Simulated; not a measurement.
# Rb2Pd2P2, BLYP: a self-consistent calculation at fixed positions

Program: an electronic-structure code (development build), plane waves with its own PAW datasets. The cell is a known structure type with other elements put in, then strained and with its atoms displaced. It was generated, and needn't be a real material.

## Input

Lengths are in Å, energies in eV and positions fractional. Keys for the starting density, mixing and convergence are left out.

```yaml
crystal:
  lattice:
    - [2.216321, 3.802864, 0.038303]
    - [-2.154149, 3.766969, 0.036593]
    - [0.003111, 0.078679, 7.95526]
  atoms:
    - { symbol: Rb, position: [0.025259, 0.980315, 0.484893] }
    - { symbol: Rb, position: [0.987925, 0.993914, 0.986005] }
    - { symbol: Pd, position: [0.637647, 0.661779, 0.728703] }
    - { symbol: Pd, position: [0.30036, 0.354071, 0.243905] }
    - { symbol: P, position: [0.326448, 0.294447, 0.741459] }
    - { symbol: P, position: [0.655805, 0.664994, 0.262335] }
kpoints:
  mp_grid: { grid: [5, 5, 3], shift: [0.5, 0.0, 0.0] }
magnetization:
  spin_polarized: false
scf:
  occupations: { method: fermi_dirac }
  lower_state_search: "off"
hamiltonian:
  pseudopotentials: { kind: paw }
  xc: blyp
basis:
  ecutwfc: 420
```

## Result

- Free energy: -22053.4609 eV per cell, -3675.5768 eV per atom (its zero depends on the PAW datasets)
- Energy extrapolated to zero smearing: -22053.3512 eV per cell
- Valence electrons: 64
- k-points at the start of the run: 38
- Spin: not polarised

Electrons near each atom are the smooth valence density's integral over a sphere (radii in Å: Rb 1.40, Pd 1.40, P 1.39). The spheres may overlap, only waves up to 11 Å⁻¹ are summed, and the values aren't ionic charges.

| Atom | Electrons |
|---|---|
| Rb 1 | 7.63 |
| Rb 2 | 7.58 |
| Pd 3 | 17.28 |
| Pd 4 | 17.27 |
| P 5 | 4.45 |
| P 6 | 4.44 |

Long-wave Fourier components of the smooth valence density, as its integral over the cell times exp(-iG·r), in electrons:

| h k l | d, Å | Re | Im |
|---|---|---|---|
| 0 0 1 | 7.954 | -2.18 | -0.19 |
| 0 0 2 | 3.977 | -21.8 | -2.56 |
| 1 0 0 | 3.812 | -5.10 | -3.20 |
| 1 1 0 | 3.784 | -4.21 | -1.87 |
| 0 1 0 | 3.758 | -6.78 | 1.37 |
| 1 0 1 | 3.451 | -16.9 | -4.77 |
| 1 1 1 | 3.443 | 19.4 | 5.48 |
| 1 0 -1 | 3.423 | 19.2 | 3.40 |
| 0 1 1 | 3.410 | -16.0 | -0.67 |
| 1 1 -1 | 3.391 | -18.5 | 0.18 |
| 0 1 -1 | 3.385 | 17.4 | -3.88 |
| 1 1 2 | 2.769 | 16.6 | 4.36 |
| 1 0 2 | 2.766 | 20.1 | 5.55 |
| 0 1 2 | 2.744 | 21.7 | 3.66 |

This state isn't known to be the ground state.
